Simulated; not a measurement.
# P2Sr2Ag2, a composed functional: a self-consistent calculation at fixed positions

Program: an electronic-structure code (development build), plane waves with its own PAW datasets. The cell is strained, with displaced atoms. It was generated, and needn't be a real material.

## Input

Lengths are in Å, energies in eV and positions fractional. Keys for the starting density, mixing and convergence are left out.

```yaml
crystal:
  lattice:
    - [4.499003, -0.002341, -0.010652]
    - [-2.251529, 3.9076, 0.032133]
    - [-0.019883, 0.05778, 8.347811]
  atoms:
    - { symbol: P, position: [0.32016, 0.647979, 0.279649] }
    - { symbol: P, position: [0.654166, 0.348195, 0.76011] }
    - { symbol: Sr, position: [0.04225, 0.031325, 0.020479] }
    - { symbol: Sr, position: [0.000354, 0.998407, 0.510233] }
    - { symbol: Ag, position: [0.291425, 0.651716, 0.728468] }
    - { symbol: Ag, position: [0.685886, 0.344118, 0.259588] }
kpoints:
  mp_grid: { grid: [3, 3, 1], shift: [0, 0, 0] }
magnetization:
  spin_polarized: false
scf:
  occupations: { method: fermi_dirac }
hamiltonian:
  pseudopotentials: { kind: paw }
  xc: { exchange: pbe, correlation: pbe, exx: { coeff: 0.262 } }
basis:
  ecutwfc: 420
```

## Result

The hybrid ran on the mesh above. Its free energy and density were then corrected to a 5×5×2 mesh, by adding the change that a PBE run showed between the two meshes.

- Free energy: -23797.4600 eV per cell, -3966.2433 eV per atom (its zero depends on the PAW datasets)
- Valence electrons: 68
- k-points at the start of the run: 5
- Spin: not polarised

Electrons near each atom are the smooth valence density's integral over a sphere (radii in Å: P 1.39, Sr 1.40, Ag 1.40). The spheres may overlap, only waves up to 11 Å⁻¹ are summed, and the values aren't ionic charges.

| Atom | Electrons |
|---|---|
| P 1 | 4.48 |
| P 2 | 4.45 |
| Sr 3 | 7.96 |
| Sr 4 | 8.02 |
| Ag 5 | 18.16 |
| Ag 6 | 18.17 |

Long-wave Fourier components of the smooth valence density, as the integral over the cell of the density times exp(-iG·r), in electrons:

| h k l | d, Å | Re | Im |
|---|---|---|---|
| 0 0 1 | 8.347 | -4.12 | -0.58 |
| 0 0 2 | 4.174 | -23.3 | -3.16 |
| 0 1 0 | 3.906 | -8.36 | -1.38 |
| 1 -1 0 | 3.900 | -7.89 | -1.67 |
| 1 0 0 | 3.897 | -0.72 | -2.52 |
| 0 1 1 | 3.557 | -17.6 | -3.05 |
| 1 -1 -1 | 3.549 | 19.7 | -0.34 |
| 1 0 1 | 3.535 | 22.5 | 1.43 |
| 1 0 -1 | 3.527 | -21.2 | -1.00 |
| 0 1 -1 | 3.519 | 20.7 | -1.92 |
| 1 -1 1 | 3.519 | -16.2 | -2.93 |
| 0 1 2 | 2.872 | 27.3 | -1.25 |
| 1 -1 -2 | 2.865 | 20.6 | 1.66 |
| 1 0 2 | 2.852 | 13.2 | -2.57 |

This state isn't known to be the ground state.
